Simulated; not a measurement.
# Pr2Se6Yb2, a composed functional: a self-consistent calculation at fixed positions

Program: an electronic-structure code (development build), plane waves with its own PAW datasets. The cell matches entry 1532901 of the Crystallography Open Database, at 1.045 times its volume per atom.

## Input

Lengths are in Å, energies in eV and positions fractional. Keys for the starting density, mixing and convergence are left out.

```yaml
crystal:
  lattice:
    - [2.03734522, 6.62319862, 0.0]
    - [2.03734522, -6.62319862, 0.0]
    - [0.0, 0.0, -10.01420731]
  atoms:
    - { symbol: Pr, position: [0.74829, 0.25171, 0.75] }
    - { symbol: Pr, position: [0.25171, 0.74829, 0.25] }
    - { symbol: Se, position: [0.35599, 0.64401, 0.93736] }
    - { symbol: Se, position: [0.64401, 0.35599, 0.43736] }
    - { symbol: Se, position: [0.64401, 0.35599, 0.06264] }
    - { symbol: Se, position: [0.35599, 0.64401, 0.56264] }
    - { symbol: Yb, position: [0.0, 0.0, 0.0] }
    - { symbol: Yb, position: [0.0, 0.0, 0.5] }
    - { symbol: Se, position: [0.08671, 0.91329, 0.75] }
    - { symbol: Se, position: [0.91329, 0.08671, 0.25] }
kpoints:
  mp_grid: { grid: [5, 5, 2], shift: [0.5, 0.5, 0.5] }
magnetization:
  spin_polarized: false
scf:
  occupations: { method: fermi_dirac }
  lower_state_search: "off"
hamiltonian:
  pseudopotentials: { kind: paw }
  xc: { exchange: { slater: 0.54, pbe: 0.46 }, correlation: pbe }
basis:
  ecutwfc: 420
```

## Result

- Free energy: -73276.6498 eV per cell, -7327.6650 eV per atom (its zero depends on the PAW datasets)
- Energy extrapolated to zero smearing: -73276.0796 eV per cell
- Valence electrons: 170
- k-points at the start of the run: 9
- Spin: not polarised

Electrons near each atom are the smooth valence density's integral over a sphere (radii in Å: Pr 1.40, Se 1.40, Yb 1.40). The spheres may overlap, only waves up to 11 Å⁻¹ are summed, and the values aren't ionic charges.

| Atom | Electrons |
|---|---|
| Pr 1 | 10.28 |
| Pr 2 | 10.28 |
| Se 3 | 14.99 |
| Se 4 | 14.99 |
| Se 5 | 14.99 |
| Se 6 | 14.99 |
| Yb 7 | 22.02 |
| Yb 8 | 22.02 |
| Se 9 | 15.08 |
| Se 10 | 15.08 |

Long-wave Fourier components of the smooth valence density, as its integral over the cell times exp(-iG·r), in electrons:

| h k l | d, Å | Re | Im |
|---|---|---|---|
| 1 -1 0 | 6.623 | 22.1 | 0.00 |
| 1 -1 1 | 5.524 | 4.46 | 0.00 |
| 1 -1 -1 | 5.524 | -4.46 | 0.00 |
| 0 0 2 | 5.007 | 33.8 | 0.00 |
| 1 -1 2 | 3.994 | 32.7 | 0.00 |
| 1 -1 -2 | 3.994 | 32.7 | 0.00 |
| 0 1 0 | 3.895 | 27.5 | 0.00 |
| 1 0 0 | 3.895 | 27.5 | 0.00 |
| 0 1 1 | 3.630 | -13.4 | 0.00 |
| 0 1 -1 | 3.630 | 13.4 | 0.00 |
| 1 0 1 | 3.630 | 13.4 | 0.00 |
| 1 0 -1 | 3.630 | -13.4 | 0.00 |
| 2 -2 0 | 3.312 | -7.15 | 0.00 |
| 2 -2 1 | 3.144 | 25.8 | 0.00 |

This state isn't known to be the ground state.
